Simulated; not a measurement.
# Sr2Ag2Si2S7, LDA: a self-consistent calculation at fixed positions

Program: an electronic-structure code (development build), plane waves with its own PAW datasets. The cell is a crystal's, with a point defect. It was generated, and needn't be a real material.

## Input

Lengths are in Å, energies in eV and positions fractional. Keys for the starting density, mixing and convergence are left out.

```yaml
crystal:
  lattice:
    - [-10.378554, 0.000513, -0.037515]
    - [0.011874, -5.149189, 3.19624]
    - [0.011368, 5.154751, 3.205108]
  atoms:
    - { symbol: Sr, position: [0.993689, 0.967651, 0.992678] }
    - { symbol: Sr, position: [0.513692, 0.98482, 0.978055] }
    - { symbol: Ag, position: [0.24762, 0.628532, 0.278669] }
    - { symbol: Ag, position: [0.751804, 0.296528, 0.623138] }
    - { symbol: Si, position: [0.237278, 0.27292, 0.705768] }
    - { symbol: Si, position: [0.768334, 0.6828, 0.242026] }
    - { symbol: S, position: [0.576788, 0.923913, 0.474455] }
    - { symbol: S, position: [0.416319, 0.466769, 0.90844] }
    - { symbol: S, position: [0.918195, 0.896358, 0.450663] }
    - { symbol: S, position: [0.078157, 0.46583, 0.921404] }
    - { symbol: S, position: [0.242439, 0.898874, 0.679184] }
    - { symbol: S, position: [0.248165, 0.17087, 0.328363] }
    - { symbol: S, position: [0.737727, 0.343923, 0.192534] }
kpoints:
  mp_grid: { grid: [2, 4, 4], shift: [0.0, 0.0, 0.5] }
magnetization:
  spin_polarized: false
scf:
  occupations: { method: fermi_dirac }
  lower_state_search: "off"
hamiltonian:
  pseudopotentials: { kind: paw }
  xc: lda
total_charge: 1
basis:
  ecutwfc: 420
```

## Result

- Free energy: -29122.5717 eV per cell, -2240.1978 eV per atom (its zero depends on the PAW datasets)
- Energy extrapolated to zero smearing: -29122.4591 eV per cell
- Valence electrons: 107
- k-points at the start of the run: 16
- Spin: not polarised

Electrons near each atom are the smooth valence density's integral over a sphere (radii in Å: Sr 1.40, Ag 1.40, Si 1.40, S 1.32). The spheres may overlap, only waves up to 11 Å⁻¹ are summed, and the values aren't ionic charges.

| Atom | Electrons |
|---|---|
| Sr 1 | 7.93 |
| Sr 2 | 7.92 |
| Ag 3 | 18.02 |
| Ag 4 | 17.78 |
| Si 5 | 3.92 |
| Si 6 | 3.76 |
| S 7 | 5.08 |
| S 8 | 5.20 |
| S 9 | 5.33 |
| S 10 | 5.32 |
| S 11 | 5.40 |
| S 12 | 5.26 |
| S 13 | 5.41 |

Long-wave Fourier components of the smooth valence density, as its integral over the cell times exp(-iG·r), in electrons:

| h k l | d, Å | Re | Im |
|---|---|---|---|
| 1 0 0 | 10.378 | 1.06 | -4.70 |
| 0 0 1 | 5.442 | -4.46 | -5.20 |
| 0 1 0 | 5.433 | -0.92 | -4.15 |
| 2 0 0 | 5.189 | -26.9 | -1.57 |
| 0 1 -1 | 5.152 | -18.8 | -2.32 |
| 1 0 -1 | 4.832 | 15.1 | -8.14 |
| 1 -1 0 | 4.826 | -22.2 | 4.65 |
| 1 0 1 | 4.807 | -15.0 | -10.5 |
| 1 1 0 | 4.801 | 21.1 | 7.96 |
| 1 -1 1 | 4.615 | 18.5 | 0.97 |
| 1 1 -1 | 4.614 | -20.2 | 3.09 |
| 2 0 -1 | 3.767 | 26.1 | -10.0 |
| 2 -1 0 | 3.764 | 24.0 | -11.3 |
| 2 0 1 | 3.744 | 26.1 | 8.70 |

This state isn't known to be the ground state.
